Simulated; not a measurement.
# O4ClBi2Dy, r2SCAN: a self-consistent calculation at fixed positions

Program: an electronic-structure code (development build), plane waves with its own PAW datasets. The cell is strained, with displaced atoms. It was generated, and needn't be a real material.

## Input

Lengths are in Å, energies in eV and positions fractional. Keys for the starting density, mixing and convergence are left out.

```yaml
crystal:
  lattice:
    - [3.808169, -0.018668, -0.014957]
    - [-0.018668, 3.821326, 0.004039]
    - [-0.0345, 0.009315, 8.931959]
  atoms:
    - { symbol: O, position: [0.493377, 0.010152, 0.844311] }
    - { symbol: O, position: [0.019332, 0.521927, 0.841653] }
    - { symbol: O, position: [0.491394, 0.006816, 0.152174] }
    - { symbol: O, position: [0.003188, 0.497507, 0.153407] }
    - { symbol: Cl, position: [0.021646, 0.014912, 0.503572] }
    - { symbol: Bi, position: [0.497833, 0.481929, 0.712737] }
    - { symbol: Bi, position: [0.500952, 0.518974, 0.283124] }
    - { symbol: Dy, position: [0.008975, 0.993097, 0.999406] }
kpoints:
  mp_grid: { grid: [5, 5, 2], shift: [0.0, 0.0, 0.0] }
magnetization:
  spin_polarized: false
scf:
  occupations: { method: methfessel_paxton, width: 0.1167 }
hamiltonian:
  pseudopotentials: { kind: paw }
  xc: r2scan
basis:
  ecutwfc: 500
```

## Result

- Free energy: -38799.8517 eV per cell, -4849.9815 eV per atom (its zero depends on the PAW datasets)
- Energy extrapolated to zero smearing: -38799.8461 eV per cell
- Valence electrons: 81
- k-points at the start of the run: 26
- Spin: not polarised

Electrons near each atom are the smooth valence density's integral over a sphere (radii in Å: O 0.95, Cl 1.28, Bi 1.40, Dy 1.40). The spheres may overlap, only waves up to 11 Å⁻¹ are summed, and the values aren't ionic charges.

| Atom | Electrons |
|---|---|
| O 1 | 5.74 |
| O 2 | 5.74 |
| O 3 | 5.74 |
| O 4 | 5.74 |
| Cl 5 | 6.22 |
| Bi 6 | 12.74 |
| Bi 7 | 12.72 |
| Dy 8 | 17.89 |

Long-wave Fourier components of the smooth valence density, as its integral over the cell times exp(-iG·r), in electrons:

| h k l | d, Å | Re | Im |
|---|---|---|---|
| 0 0 1 | 8.932 | 19.3 | 0.33 |
| 0 0 2 | 4.466 | -6.35 | -0.83 |
| 0 1 0 | 3.821 | 0.09 | 0.33 |
| 1 0 0 | 3.808 | -0.10 | -2.72 |
| 0 1 1 | 3.516 | 15.4 | 1.23 |
| 1 0 -1 | 3.513 | 13.1 | -1.04 |
| 0 1 -1 | 3.511 | 12.4 | 0.83 |
| 1 0 1 | 3.493 | 14.2 | -0.66 |
| 0 0 3 | 2.977 | 1.00 | 0.05 |
| 1 0 -2 | 2.909 | 28.8 | -0.94 |
| 0 1 2 | 2.906 | 28.1 | 0.45 |
| 0 1 -2 | 2.901 | 30.6 | -0.28 |
| 1 0 2 | 2.886 | 29.2 | -0.47 |
| 1 -1 0 | 2.711 | 11.6 | -1.99 |

This state isn't known to be the ground state.
